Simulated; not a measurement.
# Ir3K2, PBE: a self-consistent calculation at fixed positions

Program: an electronic-structure code (development build), plane waves with its own PAW datasets. The cell is a known structure type with other elements put in, at an estimated volume. It was generated, and needn't be a real material.

## Input

Lengths are in Å, energies in eV and positions fractional. Keys for the starting density, mixing and convergence are left out.

```yaml
crystal:
  lattice:
    - [0.0, 5.389069, 0.0]
    - [4.737568, 0.0, 0.0]
    - [2.368784, 2.694534, -4.860988]
  atoms:
    - { symbol: Ir, position: [0.0, 0.0, 0.0] }
    - { symbol: Ir, position: [0.2536, 0.5, 0.0] }
    - { symbol: Ir, position: [0.7464, 0.5, 0.0] }
    - { symbol: K, position: [0.697, 0.197, 0.606] }
    - { symbol: K, position: [0.303, 0.803, 0.394] }
kpoints:
  mp_grid: { grid: [4, 4, 4], shift: [0.0, 0.0, 0.0] }
magnetization:
  spin_polarized: false
scf:
  occupations: { method: fermi_dirac }
  lower_state_search: "off"
hamiltonian:
  pseudopotentials: { kind: paw }
  xc: pbe
basis:
  ecutwfc: 420
```

## Result

- Free energy: -38877.9863 eV per cell, -7775.5973 eV per atom (its zero depends on the PAW datasets)
- Energy extrapolated to zero smearing: -38877.8764 eV per cell
- Valence electrons: 69
- k-points at the start of the run: 18
- Spin: not polarised

Electrons near each atom are the smooth valence density's integral over a sphere (radii in Å: Ir 1.40, K 1.40). The spheres may overlap, only waves up to 11 Å⁻¹ are summed, and the values aren't ionic charges.

| Atom | Electrons |
|---|---|
| Ir 1 | 15.68 |
| Ir 2 | 15.75 |
| Ir 3 | 15.75 |
| K 4 | 7.92 |
| K 5 | 7.92 |

Long-wave Fourier components of the smooth valence density, as its integral over the cell times exp(-iG·r), in electrons:

| h k l | d, Å | Re | Im |
|---|---|---|---|
| 0 0 1 | 4.861 | 30.2 | 0.00 |
| 1 0 0 | 4.713 | 8.45 | 0.00 |
| 1 0 1 | 4.713 | 8.45 | 0.00 |
| 0 1 0 | 4.259 | -8.59 | 0.00 |
| 0 1 1 | 4.259 | -8.59 | 0.00 |
| 1 1 1 | 3.558 | 0.45 | 0.00 |
| 1 -1 0 | 3.558 | 0.45 | 0.00 |
| 1 1 0 | 2.871 | 17.5 | 0.00 |
| 1 1 2 | 2.871 | 17.5 | 0.00 |
| 1 -1 1 | 2.871 | 17.5 | 0.00 |
| 1 -1 -1 | 2.871 | 17.5 | 0.00 |
| 1 0 -1 | 2.777 | 16.5 | 0.00 |
| 1 0 2 | 2.777 | 16.5 | 0.00 |
| 2 0 1 | 2.695 | 0.09 | 0.00 |

This state isn't known to be the ground state.
